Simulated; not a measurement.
# V2Cu2Li2O8, PBE: a self-consistent calculation at fixed positions

Program: an electronic-structure code (development build), plane waves with its own PAW datasets. The cell is a slab in vacuum. It was generated, and needn't be a real material.

## Input

Lengths are in Å, energies in eV and positions fractional. Keys for the starting density, mixing and convergence are left out.

```yaml
crystal:
  lattice:
    - [5.94088, 0.0, 0.0]
    - [2.803028, -4.979866, 0.0]
    - [0.0, 0.0, 20.94722087]
  atoms:
    - { symbol: V, position: [0.538113, 0.533119, 0.43461827] }
    - { symbol: V, position: [0.226674, 0.180255, 0.5001208] }
    - { symbol: Cu, position: [0.712065, 0.670521, 0.58798493] }
    - { symbol: Cu, position: [0.191, 0.691844, 0.5938737] }
    - { symbol: Li, position: [0.716318, 0.184492, 0.59421825] }
    - { symbol: Li, position: [0.876074, 0.860263, 0.46328827] }
    - { symbol: O, position: [0.194721, 0.714876, 0.40896381] }
    - { symbol: O, position: [0.703646, 0.703584, 0.4119745] }
    - { symbol: O, position: [0.543469, 0.014466, 0.52636081] }
    - { symbol: O, position: [0.048987, 0.017458, 0.52429172] }
    - { symbol: O, position: [0.190779, 0.2177, 0.40578175] }
    - { symbol: O, position: [0.030061, 0.530739, 0.53050748] }
    - { symbol: O, position: [0.685482, 0.202719, 0.41367422] }
    - { symbol: O, position: [0.560516, 0.525929, 0.5312105] }
kpoints:
  mp_grid: { grid: [4, 4, 1], shift: [0.0, 0.0, 0.0] }
magnetization:
  spin_polarized: false
scf:
  occupations: { method: gaussian, width: 0.011 }
  lower_state_search: "off"
hamiltonian:
  pseudopotentials: { kind: paw }
  xc: pbe
efield:
  axis: 3
  dipole_correction: true
basis:
  ecutwfc: 420
```

## Result

- Free energy: -24018.9446 eV per cell, -1715.6389 eV per atom (its zero depends on the PAW datasets)
- Energy extrapolated to zero smearing: -24018.9436 eV per cell
- Valence electrons: 118
- k-points at the start of the run: 10
- Spin: not polarised

Electrons near each atom are the smooth valence density's integral over a sphere (radii in Å: V 1.40, Cu 1.40, Li 1.40, O 0.95). The spheres may overlap, only waves up to 11 Å⁻¹ are summed, and the values aren't ionic charges.

| Atom | Electrons |
|---|---|
| V 1 | 13.58 |
| V 2 | 13.41 |
| Cu 3 | 18.54 |
| Cu 4 | 18.17 |
| Li 5 | 2.61 |
| Li 6 | 3.46 |
| O 7 | 5.43 |
| O 8 | 5.51 |
| O 9 | 5.66 |
| O 10 | 5.61 |
| O 11 | 5.27 |
| O 12 | 5.61 |
| O 13 | 5.56 |
| O 14 | 5.57 |

Long-wave Fourier components of the smooth valence density, as its integral over the cell times exp(-iG·r), in electrons:

| h k l | d, Å | Re | Im |
|---|---|---|---|
| 0 0 1 | 20.947 | -105 | 7.48 |
| 0 0 2 | 10.474 | 71.7 | -12.7 |
| 0 0 3 | 6.982 | -28.8 | 14.3 |
| 0 0 4 | 5.237 | -9.75 | -12.6 |
| 1 0 0 | 5.177 | -5.01 | -2.51 |
| 1 1 0 | 5.026 | 1.56 | -7.29 |
| 1 0 1 | 5.026 | 4.51 | 7.26 |
| 1 0 -1 | 5.026 | 4.74 | -1.82 |
| 0 1 0 | 4.980 | -17.5 | 24.0 |
| 1 1 1 | 4.888 | -2.31 | 5.23 |
| 1 1 -1 | 4.888 | 1.55 | 9.49 |
| 0 1 1 | 4.845 | 0.06 | -22.8 |
| 0 1 -1 | 4.845 | 28.8 | -15.4 |
| 1 0 2 | 4.641 | -3.32 | -11.3 |

This state isn't known to be the ground state.
